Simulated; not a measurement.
# CdF3, r2SCAN: a self-consistent calculation at fixed positions

Program: an electronic-structure code (development build), plane waves with its own PAW datasets. The system is an isolated atom, molecule or cluster in a periodic box.

## Input

Lengths are in Å, energies in eV and positions fractional. Keys for the starting density, mixing and convergence are left out.

```yaml
crystal:
  lattice:
    - [11.682141, 0.0, 0.0]
    - [0.0, 11.682141, 0.0]
    - [0.0, 0.0, 11.682141]
  atoms:
    - { symbol: Cd, position: [0.5, 0.5, 0.5], spin: 0.25 }
    - { symbol: F, position: [0.645331729, 0.5, 0.559704718], spin: 0.25 }
    - { symbol: F, position: [0.427334136, 0.625860969, 0.559704718], spin: 0.25 }
    - { symbol: F, position: [0.427334136, 0.374139031, 0.559704718], spin: 0.25 }
kpoints:
  mp_grid: { grid: [1, 1, 1], shift: [0.0, 0.0, 0.0] }
magnetization:
  spin_polarized: true
scf:
  occupations: { method: methfessel_paxton, width: 0.0867 }
hamiltonian:
  pseudopotentials: { kind: paw }
  xc: r2scan
basis:
  ecutwfc: 500
```

## Result

- Free energy: -10691.6424 eV per cell, -2672.9106 eV per atom (its zero depends on the PAW datasets)
- Energy extrapolated to zero smearing: -10691.6433 eV per cell
- Valence electrons: 41
- k-points at the start of the run: 1
- Spin: collinear
- Total spin moment of the cell: about 1.0 μB

Electrons near each atom are the smooth valence density's integral over a sphere (radii in Å: Cd 1.40, F 0.96). The spheres may overlap, only waves up to 11 Å⁻¹ are summed, and the values aren't ionic charges. The spin moments are the program's own, from other spheres that don't overlap.

| Atom | Electrons | Spin moment, μB |
|---|---|---|
| Cd 1 | 19.62 | 0.18 |
| F 2 | 6.71 | 0.20 |
| F 3 | 6.68 | 0.28 |
| F 4 | 6.68 | 0.28 |

Long-wave Fourier components of the smooth valence density, as its integral over the cell times exp(-iG·r), in electrons:

| h k l | d, Å | Re | Im |
|---|---|---|---|
| 0 0 1 | 11.682 | -38.6 | 7.92 |
| 0 1 0 | 11.682 | -35.8 | 0.00 |
| 1 0 0 | 11.682 | -35.8 | -0.62 |
| 0 1 1 | 8.261 | 33.8 | -6.24 |
| 0 1 -1 | 8.261 | 33.8 | 6.24 |
| 1 0 1 | 8.261 | 34.0 | -5.65 |
| 1 0 -1 | 8.261 | 33.6 | 6.79 |
| 1 1 0 | 8.261 | 31.2 | -1.23 |
| 1 -1 0 | 8.261 | 31.2 | -1.23 |
| 1 1 1 | 6.745 | -29.2 | 5.87 |
| 1 1 -1 | 6.745 | -30.1 | -3.64 |
| 1 -1 1 | 6.745 | -29.2 | 5.87 |
| 1 -1 -1 | 6.745 | -30.1 | -3.64 |
| 0 0 2 | 5.841 | 32.1 | -13.8 |

This state isn't known to be the ground state.
